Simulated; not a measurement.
# Co2As2, r2SCAN +U: a self-consistent calculation at fixed positions

Program: an electronic-structure code (development build), plane waves with its own PAW datasets. The cell is a known structure type with other elements put in, at an estimated volume. It was generated, and needn't be a real material.

## Input

Lengths are in Å, energies in eV and positions fractional. Keys for the starting density, mixing and convergence are left out.

```yaml
crystal:
  lattice:
    - [2.71856399, 2.71856399, 0.0]
    - [-2.71856399, 2.71856399, 0.0]
    - [0.0, 0.0, 5.43712798]
  atoms:
    - { symbol: Co, position: [0.0, 0.0, 0.0], spin: 4.0 }
    - { symbol: Co, position: [0.5, 0.5, 0.5], spin: 4.0 }
    - { symbol: As, position: [0.5, 0.0, 0.25] }
    - { symbol: As, position: [0.0, 0.5, 0.75] }
kpoints:
  mp_grid: { grid: [5, 5, 4], shift: [0.0, 0.0, 0.5] }
magnetization:
  spin_polarized: true
scf:
  occupations: { method: fermi_dirac, width: 0.0175 }
hamiltonian:
  pseudopotentials: { kind: paw }
  xc: r2scan
  hubbard:
    projectors: all-electron-ortho-atomic
    sites: [{ species: Co, l: d, u_eff: 3.3 }]
basis:
  ecutwfc: 500
```

## Result

- Free energy: -19988.2528 eV per cell, -4997.0632 eV per atom (its zero depends on the PAW datasets)
- Energy extrapolated to zero smearing: -19988.2522 eV per cell
- Valence electrons: 64
- k-points at the start of the run: 12
- Spin: collinear
- Total spin moment of the cell: about 4.0 μB

Electrons near each atom are the smooth valence density's integral over a sphere (radii in Å: Co 1.39, As 1.40). The spheres may overlap, only waves up to 11 Å⁻¹ are summed, and the values aren't ionic charges. The spin moments are the program's own, from other spheres that don't overlap.

| Atom | Electrons | Spin moment, μB |
|---|---|---|
| Co 1 | 16.53 | 2.23 |
| Co 2 | 16.53 | 2.23 |
| As 3 | 14.30 | -0.22 |
| As 4 | 14.30 | -0.22 |

Long-wave Fourier components of the smooth valence density, as the integral over the cell of the density times exp(-iG·r), in electrons:

| h k l | d, Å | Re | Im |
|---|---|---|---|
| 0 1 1 | 3.139 | 25.5 | -20.8 |
| 0 1 -1 | 3.139 | 25.5 | 20.8 |
| 1 0 1 | 3.139 | 25.5 | 20.8 |
| 1 0 -1 | 3.139 | 25.5 | -20.8 |
| 0 0 2 | 2.719 | 4.96 | 0.00 |
| 1 1 0 | 2.719 | 4.96 | 0.00 |
| 1 -1 0 | 2.719 | 4.96 | 0.00 |
| 0 2 0 | 1.922 | 32.1 | 0.00 |
| 1 1 2 | 1.922 | 32.1 | 0.00 |
| 1 1 -2 | 1.922 | 32.1 | 0.00 |
| 1 -1 2 | 1.922 | 32.1 | 0.00 |
| 1 -1 -2 | 1.922 | 32.1 | 0.00 |
| 2 0 0 | 1.922 | 32.1 | 0.00 |
| 0 1 3 | 1.639 | 15.8 | 11.3 |

This state isn't known to be the ground state.
